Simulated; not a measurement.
# MnF3K, a composed functional: a self-consistent calculation at fixed positions

Program: an electronic-structure code (development build), plane waves with its own PAW datasets. The cell is a known structure type with other elements put in, at an estimated volume. It was generated, and needn't be a real material.

## Input

Lengths are in Å, energies in eV and positions fractional. Keys for the starting density, mixing and convergence are left out.

```yaml
crystal:
  lattice:
    - [4.174773, 0.0, 0.0]
    - [0.0, 4.174773, 0.0]
    - [0.0, 0.0, 4.174773]
  atoms:
    - { symbol: Mn, position: [0.5, 0.5, 0.5], spin: 4.5 }
    - { symbol: F, position: [0.5, 0.5, 0.0] }
    - { symbol: F, position: [0.0, 0.5, 0.5] }
    - { symbol: F, position: [0.5, 0.0, 0.5] }
    - { symbol: K, position: [0.0, 0.0, 0.0] }
kpoints:
  mp_grid: { grid: [3, 3, 3], shift: [0, 0, 0] }
magnetization:
  spin_polarized: true
scf:
  occupations: { method: fermi_dirac }
hamiltonian:
  pseudopotentials: { kind: paw }
  xc: { exchange: pbe, correlation: pbe, exx: { coeff: 0.242 } }
basis:
  ecutwfc: 420
```

## Result

The hybrid ran on the mesh above. Its free energy and density were then corrected to a 4×4×4 mesh, by adding the change that a PBE run showed between the two meshes.

- Free energy: -7867.8285 eV per cell, -1573.5657 eV per atom (its zero depends on the PAW datasets)
- Valence electrons: 45
- k-points at the start of the run: 4
- Spin: collinear
- Total spin moment of the cell: about 5.0 μB

Electrons near each atom are the smooth valence density's integral over a sphere (radii in Å: Mn 1.40, F 0.96, K 1.40). The spheres may overlap, only waves up to 11 Å⁻¹ are summed, and the values aren't ionic charges. The spin moments are the program's own, from other spheres that don't overlap.

| Atom | Electrons | Spin moment, μB |
|---|---|---|
| Mn 1 | 14.24 | 4.25 |
| F 2 | 6.77 | 0.07 |
| F 3 | 6.77 | 0.07 |
| F 4 | 6.77 | 0.07 |
| K 5 | 7.80 | 0.00 |

Long-wave Fourier components of the smooth valence density, as its integral over the cell times exp(-iG·r), in electrons:

| h k l | d, Å | Re | Im |
|---|---|---|---|
| 0 0 1 | 4.175 | -11.9 | 0.00 |
| 0 1 0 | 4.175 | -11.9 | 0.00 |
| 1 0 0 | 4.175 | -11.9 | 0.00 |
| 0 1 1 | 2.952 | 9.70 | 0.00 |
| 0 1 -1 | 2.952 | 9.70 | 0.00 |
| 1 0 1 | 2.952 | 9.70 | 0.00 |
| 1 0 -1 | 2.952 | 9.70 | 0.00 |
| 1 1 0 | 2.952 | 9.70 | 0.00 |
| 1 -1 0 | 2.952 | 9.70 | 0.00 |
| 1 1 1 | 2.410 | 9.39 | 0.00 |
| 1 1 -1 | 2.410 | 9.39 | 0.00 |
| 1 -1 1 | 2.410 | 9.39 | 0.00 |
| 1 -1 -1 | 2.410 | 9.39 | 0.00 |
| 0 0 2 | 2.087 | 23.8 | 0.00 |

This state isn't known to be the ground state.
